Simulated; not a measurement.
# F6NiMn, PBE +U: a self-consistent calculation at fixed positions

Program: an electronic-structure code (development build), plane waves with its own PAW datasets. The cell is a known structure type with other elements put in, at an estimated volume. It was generated, and needn't be a real material.

## Input

Lengths are in Å, energies in eV and positions fractional. Keys for the starting density, mixing and convergence are left out.

```yaml
crystal:
  lattice:
    - [4.936044, 0.0, 0.0]
    - [-2.468022, 4.274743, 0.0]
    - [0.0, -2.849825, 4.433551]
  atoms:
    - { symbol: F, position: [0.421, 0.23, 0.249] }
    - { symbol: F, position: [0.019, 0.44, 0.249] }
    - { symbol: F, position: [0.809, 0.828, 0.249] }
    - { symbol: F, position: [0.579, 0.77, 0.751] }
    - { symbol: F, position: [0.981, 0.56, 0.751] }
    - { symbol: F, position: [0.191, 0.172, 0.751] }
    - { symbol: Ni, position: [0.5, 0.0, 0.5], spin: 2, spin_axis: [0.44721, -0.48363, 0.7524] }
    - { symbol: Mn, position: [0.0, 0.0, 0.0], spin: 4.5, spin_axis: [0.44721, 0.48363, -0.7524] }
kpoints:
  mp_grid: { grid: [5, 5, 4], shift: [0.0, 0.5, 0.0] }
magnetization:
  noncollinear: true
  spin_orbit: false
scf:
  occupations: { method: fermi_dirac }
hamiltonian:
  pseudopotentials: { kind: paw }
  xc: pbe
  hubbard:
    projectors: all-electron-ortho-atomic
    sites: [{ species: Mn, l: d, u_eff: 5.16 }]
basis:
  ecutwfc: 420
```

## Result

- Free energy: -14584.1156 eV per cell, -1823.0145 eV per atom (its zero depends on the PAW datasets)
- Energy extrapolated to zero smearing: -14584.1136 eV per cell
- Valence electrons: 75
- k-points at the start of the run: 51
- Spin: spinor wavefunctions
- Total spin moment of the cell: about (0.3, 0.5, -0.8) μB

Electrons near each atom are the smooth valence density's integral over a sphere (radii in Å: F 0.96, Ni 1.38, Mn 1.40). The spheres may overlap, only waves up to 11 Å⁻¹ are summed, and the values aren't ionic charges. The spin moments are the program's own, under a smooth weight round each atom that overlaps its neighbours', so an atom can show some of a neighbour's spin and they needn't add up to the total.

| Atom | Electrons | Spin moment (x, y, z), μB |
|---|---|---|
| F 1 | 6.66 | 0.02, 0.04, -0.06 |
| F 2 | 6.66 | 0.02, 0.04, -0.06 |
| F 3 | 6.66 | 0.02, 0.04, -0.06 |
| F 4 | 6.66 | 0.02, 0.04, -0.06 |
| F 5 | 6.66 | 0.02, 0.04, -0.06 |
| F 6 | 6.66 | 0.02, 0.04, -0.06 |
| Ni 7 | 16.67 | -0.54, -0.86, 1.33 |
| Mn 8 | 15.41 | 0.98, 1.54, -2.39 |

Eigenvalues of the Hubbard occupation matrices (spin and orbital together):

- Mn 8 3d: 0.09 0.09 0.10 0.25 0.25 0.51 0.51 0.99 0.99 0.99

Long-wave Fourier components of the smooth valence density, as its integral over the cell times exp(-iG·r), in electrons:

| h k l | d, Å | Re | Im |
|---|---|---|---|
| 0 0 1 | 4.434 | -3.00 | 0.00 |
| 0 1 -1 | 4.070 | 2.57 | 0.00 |
| 1 0 0 | 4.070 | 2.57 | 0.00 |
| 1 -1 0 | 4.070 | 2.57 | 0.00 |
| 0 1 0 | 3.596 | 21.4 | 0.00 |
| 1 0 -1 | 3.596 | 21.4 | 0.00 |
| 1 -1 1 | 3.596 | 21.4 | 0.00 |
| 1 0 1 | 2.625 | 25.1 | 0.00 |
| 1 -1 -1 | 2.625 | 25.1 | 0.00 |
| 0 1 -2 | 2.625 | 25.1 | 0.00 |
| 1 1 -1 | 2.468 | 8.19 | 0.00 |
| 1 -2 1 | 2.468 | 8.19 | 0.00 |
| 2 -1 0 | 2.468 | 8.19 | 0.00 |
| 0 1 1 | 2.259 | -7.57 | 0.00 |

This state isn't known to be the ground state.
